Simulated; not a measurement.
# TiGa15N16, r2SCAN: a self-consistent calculation at fixed positions

Program: an electronic-structure code (development build), plane waves with its own PAW datasets. The cell is a crystal's, with a point defect. It was generated, and needn't be a real material.

## Input

Lengths are in Å, energies in eV and positions fractional. Keys for the starting density, mixing and convergence are left out.

```yaml
crystal:
  lattice:
    - [6.40390911, 0.0, 0.0]
    - [-3.20195456, 5.54594798, 0.0]
    - [0.0, 0.0, 10.34231322]
  atoms:
    - { symbol: Ti, position: [0.166666667, 0.833333333, 0.0], spin: 1.0 }
    - { symbol: Ga, position: [0.166666667, 0.833333333, 0.5] }
    - { symbol: Ga, position: [0.166666667, 0.333333333, 0.0] }
    - { symbol: Ga, position: [0.166666667, 0.333333333, 0.5] }
    - { symbol: Ga, position: [0.666666667, 0.833333333, 0.0] }
    - { symbol: Ga, position: [0.666666667, 0.833333333, 0.5] }
    - { symbol: Ga, position: [0.666666667, 0.333333333, 0.0] }
    - { symbol: Ga, position: [0.666666667, 0.333333333, 0.5] }
    - { symbol: Ga, position: [0.333333333, 0.666666667, 0.25] }
    - { symbol: Ga, position: [0.333333333, 0.666666667, 0.75] }
    - { symbol: Ga, position: [0.333333333, 0.166666667, 0.25] }
    - { symbol: Ga, position: [0.333333333, 0.166666667, 0.75] }
    - { symbol: Ga, position: [0.833333333, 0.666666667, 0.25] }
    - { symbol: Ga, position: [0.833333333, 0.666666667, 0.75] }
    - { symbol: Ga, position: [0.833333333, 0.166666667, 0.25] }
    - { symbol: Ga, position: [0.833333333, 0.166666667, 0.75] }
    - { symbol: "N", position: [0.166666667, 0.833333333, 0.189210595] }
    - { symbol: "N", position: [0.166666667, 0.833333333, 0.6895] }
    - { symbol: "N", position: [0.166666667, 0.333333333, 0.1895] }
    - { symbol: "N", position: [0.166666667, 0.333333333, 0.6895] }
    - { symbol: "N", position: [0.666666667, 0.833333333, 0.1895] }
    - { symbol: "N", position: [0.666666667, 0.833333333, 0.6895] }
    - { symbol: "N", position: [0.666666667, 0.333333333, 0.1895] }
    - { symbol: "N", position: [0.666666667, 0.333333333, 0.6895] }
    - { symbol: "N", position: [0.333333333, 0.666666667, 0.4395] }
    - { symbol: "N", position: [0.33307773, 0.66692227, 0.939592784] }
    - { symbol: "N", position: [0.333333333, 0.166666667, 0.4395] }
    - { symbol: "N", position: [0.33307773, 0.166155461, 0.939592784] }
    - { symbol: "N", position: [0.833333333, 0.666666667, 0.4395] }
    - { symbol: "N", position: [0.833844539, 0.66692227, 0.939592784] }
    - { symbol: "N", position: [0.833333333, 0.166666667, 0.4395] }
    - { symbol: "N", position: [0.833333333, 0.166666667, 0.9395] }
kpoints:
  mp_grid: { grid: [3, 3, 2], shift: [0.0, 0.0, 0.0] }
magnetization:
  spin_polarized: true
scf:
  occupations: { method: fermi_dirac }
hamiltonian:
  pseudopotentials: { kind: paw }
  xc: r2scan
basis:
  ecutwfc: 500
```

## Result

- Free energy: -65536.8029 eV per cell, -2048.0251 eV per atom (its zero depends on the PAW datasets)
- Energy extrapolated to zero smearing: -65536.7463 eV per cell
- Valence electrons: 287
- k-points at the start of the run: 6
- Spin: collinear

Electrons near each atom are the smooth valence density's integral over a sphere (radii in Å: Ti 1.40, Ga 1.40, N 1.02). The spheres may overlap, only waves up to 11 Å⁻¹ are summed, and the values aren't ionic charges. The spin moments are the program's own, from other spheres that don't overlap.

| Atom | Electrons | Spin moment, μB |
|---|---|---|
| Ti 1 | 11.90 | 0.52 |
| Ga 2 | 12.93 | 0.00 |
| Ga 3 | 12.92 | 0.01 |
| Ga 4 | 12.93 | 0.00 |
| Ga 5 | 12.92 | 0.01 |
| Ga 6 | 12.93 | 0.00 |
| Ga 7 | 12.92 | 0.01 |
| Ga 8 | 12.93 | 0.00 |
| Ga 9 | 12.92 | 0.00 |
| Ga 10 | 12.92 | 0.00 |
| Ga 11 | 12.92 | 0.00 |
| Ga 12 | 12.92 | 0.00 |
| Ga 13 | 12.92 | 0.00 |
| Ga 14 | 12.92 | 0.00 |
| Ga 15 | 12.93 | 0.00 |
| Ga 16 | 12.94 | 0.00 |
| N 17 | 5.06 | -0.01 |
| N 18 | 5.03 | 0.00 |
| N 19 | 5.03 | 0.00 |
| N 20 | 5.03 | 0.00 |
| N 21 | 5.03 | 0.00 |
| N 22 | 5.03 | 0.00 |
| N 23 | 5.03 | 0.00 |
| N 24 | 5.03 | 0.00 |
| N 25 | 5.03 | 0.00 |
| N 26 | 5.07 | -0.01 |
| N 27 | 5.03 | 0.00 |
| N 28 | 5.07 | -0.01 |
| N 29 | 5.03 | 0.00 |
| N 30 | 5.07 | -0.01 |
| N 31 | 5.03 | 0.00 |
| N 32 | 5.03 | 0.00 |

Long-wave Fourier components of the smooth valence density, as its integral over the cell times exp(-iG·r), in electrons:

| h k l | d, Å | Re | Im |
|---|---|---|---|
| 0 0 1 | 10.342 | -1.11 | 0.00 |
| 0 1 0 | 5.546 | -0.64 | -1.12 |
| 1 0 0 | 5.546 | -0.64 | 1.12 |
| 1 -1 0 | 5.546 | 0.64 | 1.12 |
| 0 0 2 | 5.171 | -1.32 | -0.01 |
| 0 1 1 | 4.888 | -0.67 | -1.16 |
| 0 1 -1 | 4.888 | -0.67 | -1.17 |
| 1 0 1 | 4.888 | -0.67 | 1.17 |
| 1 0 -1 | 4.888 | -0.67 | 1.16 |
| 1 -1 1 | 4.888 | 0.67 | 1.16 |
| 1 -1 -1 | 4.888 | 0.67 | 1.17 |
| 0 1 2 | 3.782 | -0.76 | -1.29 |
| 0 1 -2 | 3.782 | -0.75 | -1.31 |
| 1 0 2 | 3.782 | -0.75 | 1.31 |

This state isn't known to be the ground state.
